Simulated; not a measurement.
# Ga2H2Co4CdNaS2, a composed functional: a self-consistent calculation at fixed positions

Program: an electronic-structure code (development build), plane waves with its own PAW datasets. The cell is a stack of two films. It was generated, and needn't be a real material.

## Input

Lengths are in Å, energies in eV and positions fractional. Keys for the starting density, mixing and convergence are left out.

```yaml
crystal:
  lattice:
    - [3.882012, 0.096721, 0.038326]
    - [2.024767, 3.393475, -0.001459]
    - [0.137663, -0.085531, 13.791545]
  atoms:
    - { symbol: Ga, position: [0.386366, 0.911276, 0.091184] }
    - { symbol: Ga, position: [0.707678, 0.227617, 0.327501] }
    - { symbol: H, position: [0.100324, 0.539262, 0.205306] }
    - { symbol: H, position: [0.427847, 0.895445, 0.447819] }
    - { symbol: Co, position: [0.705992, 0.244338, 0.156753] }
    - { symbol: Co, position: [0.051426, 0.575158, 0.389526] }
    - { symbol: Co, position: [0.045962, 0.580345, 0.03127] }
    - { symbol: Co, position: [0.417925, 0.870268, 0.265198] }
    - { symbol: Cd, position: [0.027478, 0.172676, 0.81218] }
    - { symbol: Na, position: [0.714486, 0.820071, 0.582301] }
    - { symbol: S, position: [0.337662, 0.51818, 0.707577] }
    - { symbol: S, position: [0.683861, 0.857768, 0.914944] }
kpoints:
  mp_grid: { grid: [6, 5, 2], shift: [0.5, 0.0, 0.0] }
magnetization:
  spin_polarized: false
scf:
  occupations: { method: fermi_dirac }
  lower_state_search: "off"
hamiltonian:
  pseudopotentials: { kind: paw }
  xc: { exchange: r2scan, correlation: pbe }
basis:
  ecutwfc: 500
```

## Result

- Free energy: -39699.9897 eV per cell, -3308.3325 eV per atom (its zero depends on the PAW datasets)
- Energy extrapolated to zero smearing: -39699.8588 eV per cell
- Valence electrons: 137
- k-points at the start of the run: 30
- Spin: not polarised

Electrons near each atom are the smooth valence density's integral over a sphere (radii in Å: Ga 1.40, H 0.66, Co 1.39, Cd 1.40, Na 1.40, S 1.32). The spheres may overlap, only waves up to 11 Å⁻¹ are summed, and the values aren't ionic charges.

| Atom | Electrons |
|---|---|
| Ga 1 | 12.51 |
| Ga 2 | 12.53 |
| H 3 | 0.48 |
| H 4 | 0.54 |
| Co 5 | 16.74 |
| Co 6 | 16.46 |
| Co 7 | 16.89 |
| Co 8 | 16.71 |
| Cd 9 | 18.67 |
| Na 10 | 8.30 |
| S 11 | 5.37 |
| S 12 | 5.57 |

Long-wave Fourier components of the smooth valence density, as its integral over the cell times exp(-iG·r), in electrons:

| h k l | d, Å | Re | Im |
|---|---|---|---|
| 0 0 1 | 13.789 | 18.5 | -32.9 |
| 0 0 2 | 6.894 | -17.0 | 4.55 |
| 0 0 3 | 4.596 | 5.06 | -17.0 |
| 0 0 4 | 3.447 | -13.0 | -30.4 |
| 1 1 0 | 3.429 | -7.25 | -4.29 |
| 0 1 0 | 3.342 | 4.03 | 1.43 |
| 1 1 1 | 3.337 | 9.71 | -14.0 |
| 1 1 -1 | 3.319 | -2.70 | -5.44 |
| 1 0 0 | 3.283 | 9.81 | 5.06 |
| 0 1 -1 | 3.257 | -0.42 | -7.41 |
| 0 1 1 | 3.238 | 10.2 | -5.73 |
| 1 0 1 | 3.211 | 8.81 | 13.8 |
| 1 0 -1 | 3.177 | -1.08 | -25.3 |
| 1 1 2 | 3.084 | -25.5 | 20.3 |

This state isn't known to be the ground state.
